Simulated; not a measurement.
# Se6Mg2B, a composed functional: a self-consistent calculation at fixed positions

Program: an electronic-structure code (development build), plane waves with its own PAW datasets. The cell is a known structure type with other elements put in, at an estimated volume. It was generated, and needn't be a real material.

## Input

Lengths are in Å, energies in eV and positions fractional. Keys for the starting density, mixing and convergence are left out.

```yaml
crystal:
  lattice:
    - [0.0, 3.622096, 3.622096]
    - [3.622096, 0.0, 3.622096]
    - [3.622096, 3.622096, 0.0]
  atoms:
    - { symbol: Se, position: [0.748, 0.252, 0.252] }
    - { symbol: Se, position: [0.252, 0.748, 0.252] }
    - { symbol: Se, position: [0.252, 0.748, 0.748] }
    - { symbol: Se, position: [0.748, 0.252, 0.748] }
    - { symbol: Se, position: [0.252, 0.252, 0.748] }
    - { symbol: Se, position: [0.748, 0.748, 0.252] }
    - { symbol: Mg, position: [0.25, 0.25, 0.25] }
    - { symbol: Mg, position: [0.75, 0.75, 0.75] }
    - { symbol: B, position: [0.0, 0.0, 0.0] }
kpoints:
  mp_grid: { grid: [4, 4, 4], shift: [0.0, 0.0, 0.0] }
magnetization:
  spin_polarized: false
scf:
  occupations: { method: fermi_dirac }
  lower_state_search: "off"
hamiltonian:
  pseudopotentials: { kind: paw }
  xc: { exchange: { rpw86: 0.59, pbe: 0.41 }, correlation: pbe }
basis:
  ecutwfc: 420
```

## Result

- Free energy: -36923.0159 eV per cell, -4102.5573 eV per atom (its zero depends on the PAW datasets)
- Energy extrapolated to zero smearing: -36922.9734 eV per cell
- Valence electrons: 119
- k-points at the start of the run: 8
- Spin: not polarised

Electrons near each atom are the smooth valence density's integral over a sphere (radii in Å: Se 1.40, Mg 1.40, B 1.15). The spheres may overlap, only waves up to 11 Å⁻¹ are summed, and the values aren't ionic charges.

| Atom | Electrons |
|---|---|
| Se 1 | 16.26 |
| Se 2 | 16.26 |
| Se 3 | 16.26 |
| Se 4 | 16.26 |
| Se 5 | 16.26 |
| Se 6 | 16.26 |
| Mg 7 | 10.08 |
| Mg 8 | 10.08 |
| B 9 | 5.26 |

Long-wave Fourier components of the smooth valence density, as its integral over the cell times exp(-iG·r), in electrons:

| h k l | d, Å | Re | Im |
|---|---|---|---|
| 0 0 1 | 4.182 | 1.15 | 0.00 |
| 0 1 0 | 4.182 | 1.15 | 0.00 |
| 1 0 0 | 4.182 | 1.15 | 0.00 |
| 1 1 1 | 4.182 | 1.15 | 0.00 |
| 0 1 1 | 3.622 | 10.6 | 0.00 |
| 1 0 1 | 3.622 | 10.6 | 0.00 |
| 1 1 0 | 3.622 | 10.6 | 0.00 |
| 0 1 -1 | 2.561 | -5.19 | 0.00 |
| 1 0 -1 | 2.561 | -5.19 | 0.00 |
| 1 1 2 | 2.561 | -5.19 | 0.00 |
| 1 -1 0 | 2.561 | -5.19 | 0.00 |
| 1 2 1 | 2.561 | -5.19 | 0.00 |
| 2 1 1 | 2.561 | -5.19 | 0.00 |
| 0 1 2 | 2.184 | 1.15 | 0.00 |

This state isn't known to be the ground state.
